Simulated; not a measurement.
# C15, r2SCAN: a self-consistent calculation at fixed positions

Program: an electronic-structure code (development build), plane waves with its own PAW datasets. The cell is a crystal's, with a point defect. It was generated, and needn't be a real material.

## Input

Lengths are in Å, energies in eV and positions fractional. Keys for the starting density, mixing and convergence are left out.

```yaml
crystal:
  lattice:
    - [0.0, 3.60831933, 3.60831933]
    - [3.60831933, 0.0, 3.60831933]
    - [3.60831933, 3.60831933, 0.0]
  atoms:
    - { symbol: C, position: [0.0, 0.0, 0.0] }
    - { symbol: C, position: [0.0, 0.0, 0.5] }
    - { symbol: C, position: [0.0, 0.5, 0.0] }
    - { symbol: C, position: [0.01280872, 0.495730427, 0.495730427], spin: 0.25 }
    - { symbol: C, position: [0.5, 0.0, 0.0] }
    - { symbol: C, position: [0.495730427, 0.01280872, 0.495730427], spin: 0.25 }
    - { symbol: C, position: [0.495730427, 0.495730427, 0.01280872], spin: 0.25 }
    - { symbol: C, position: [0.495730427, 0.495730427, 0.495730427], spin: 0.25 }
    - { symbol: C, position: [0.125, 0.125, 0.125] }
    - { symbol: C, position: [0.125, 0.125, 0.625] }
    - { symbol: C, position: [0.125, 0.625, 0.125] }
    - { symbol: C, position: [0.125, 0.625, 0.625] }
    - { symbol: C, position: [0.625, 0.125, 0.125] }
    - { symbol: C, position: [0.625, 0.125, 0.625] }
    - { symbol: C, position: [0.625, 0.625, 0.125] }
kpoints:
  mp_grid: { grid: [4, 4, 4], shift: [0.0, 0.0, 0.0] }
magnetization:
  spin_polarized: true
scf:
  occupations: { method: fermi_dirac }
hamiltonian:
  pseudopotentials: { kind: paw }
  xc: r2scan
basis:
  ecutwfc: 500
total_charge: 1
```

## Result

- Free energy: -3779.4016 eV per cell, -251.9601 eV per atom (its zero depends on the PAW datasets)
- Energy extrapolated to zero smearing: -3779.3806 eV per cell
- Valence electrons: 59
- k-points at the start of the run: 8
- Spin: collinear, with every site's spin moment under 0.01 μB

Electrons near each atom are the smooth valence density's integral over a sphere (radii in Å: C 1.06). The spheres may overlap, only waves up to 11 Å⁻¹ are summed, and the values aren't ionic charges.

| Atom | Electrons |
|---|---|
| C 1 | 4.55 |
| C 2 | 4.55 |
| C 3 | 4.55 |
| C 4 | 4.17 |
| C 5 | 4.55 |
| C 6 | 4.17 |
| C 7 | 4.17 |
| C 8 | 4.17 |
| C 9 | 4.57 |
| C 10 | 4.58 |
| C 11 | 4.58 |
| C 12 | 4.58 |
| C 13 | 4.58 |
| C 14 | 4.58 |
| C 15 | 4.58 |

Long-wave Fourier components of the smooth valence density, as its integral over the cell times exp(-iG·r), in electrons:

| h k l | d, Å | Re | Im |
|---|---|---|---|
| 0 0 1 | 4.167 | 2.21 | -2.56 |
| 0 1 0 | 4.167 | 2.21 | -2.56 |
| 1 0 0 | 4.167 | 2.21 | -2.56 |
| 1 1 1 | 4.167 | -2.21 | -2.56 |
| 0 1 1 | 3.608 | 0.00 | 3.22 |
| 1 0 1 | 3.608 | 0.00 | 3.22 |
| 1 1 0 | 3.608 | 0.00 | 3.22 |
| 0 1 -1 | 2.551 | -1.89 | 0.00 |
| 1 0 -1 | 2.551 | -1.89 | 0.00 |
| 1 1 2 | 2.551 | 1.89 | 0.00 |
| 1 2 1 | 2.551 | 1.89 | 0.00 |
| 1 -1 0 | 2.551 | -1.89 | 0.00 |
| 2 1 1 | 2.551 | 1.89 | 0.00 |
| 0 1 2 | 2.176 | -0.90 | -1.14 |

This state isn't known to be the ground state.
